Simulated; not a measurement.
# Cu2F4, PBE: a self-consistent calculation at fixed positions

Program: an electronic-structure code (development build), plane waves with its own PAW datasets. The cell is a known structure type with other elements put in, at an estimated volume. It was generated, and needn't be a real material.

## Input

Lengths are in Å, energies in eV and positions fractional. Keys for the starting density, mixing and convergence are left out.

```yaml
crystal:
  lattice:
    - [4.79647532, 0.0, 0.0]
    - [0.0, 4.79647532, 0.0]
    - [0.0, 0.0, 3.15297109]
  atoms:
    - { symbol: Cu, position: [0.0, 0.0, 0.0], spin: 1.0 }
    - { symbol: Cu, position: [0.5, 0.5, 0.5], spin: 1.0 }
    - { symbol: F, position: [0.304, 0.304, 0.0] }
    - { symbol: F, position: [0.696, 0.696, 0.0] }
    - { symbol: F, position: [0.804, 0.196, 0.5] }
    - { symbol: F, position: [0.196, 0.804, 0.5] }
kpoints:
  mp_grid: { grid: [4, 4, 6], shift: [0.5, 0.5, 0.5] }
magnetization:
  spin_polarized: true
scf:
  occupations: { method: fermi_dirac }
hamiltonian:
  pseudopotentials: { kind: paw }
  xc: pbe
basis:
  ecutwfc: 420
```

## Result

- Free energy: -16481.7115 eV per cell, -2746.9519 eV per atom (its zero depends on the PAW datasets)
- Energy extrapolated to zero smearing: -16481.6652 eV per cell
- Valence electrons: 66
- k-points at the start of the run: 9
- Spin: collinear
- Total spin moment of the cell: about 2.0 μB

Electrons near each atom are the smooth valence density's integral over a sphere (radii in Å: Cu 1.40, F 0.96). The spheres may overlap, only waves up to 11 Å⁻¹ are summed, and the values aren't ionic charges. The spin moments are the program's own, from other spheres that don't overlap.

| Atom | Electrons | Spin moment, μB |
|---|---|---|
| Cu 1 | 18.47 | 0.73 |
| Cu 2 | 18.47 | 0.73 |
| F 3 | 6.71 | 0.13 |
| F 4 | 6.71 | 0.13 |
| F 5 | 6.71 | 0.13 |
| F 6 | 6.71 | 0.13 |

Long-wave Fourier components of the smooth valence density, as its integral over the cell times exp(-iG·r), in electrons:

| h k l | d, Å | Re | Im |
|---|---|---|---|
| 1 1 0 | 3.392 | 32.7 | 0.00 |
| 1 -1 0 | 3.392 | 32.7 | 0.00 |
| 0 1 1 | 2.635 | 20.4 | 0.00 |
| 0 1 -1 | 2.635 | 20.4 | 0.00 |
| 1 0 1 | 2.635 | 20.4 | 0.00 |
| 1 0 -1 | 2.635 | 20.4 | 0.00 |
| 0 2 0 | 2.398 | 11.1 | 0.00 |
| 2 0 0 | 2.398 | 11.1 | 0.00 |
| 1 1 1 | 2.309 | -16.3 | 0.00 |
| 1 1 -1 | 2.309 | -16.3 | 0.00 |
| 1 -1 1 | 2.309 | 16.3 | 0.00 |
| 1 -1 -1 | 2.309 | 16.3 | 0.00 |
| 1 2 0 | 2.145 | 10.1 | 0.00 |
| 1 -2 0 | 2.145 | -10.1 | 0.00 |

This state isn't known to be the ground state.
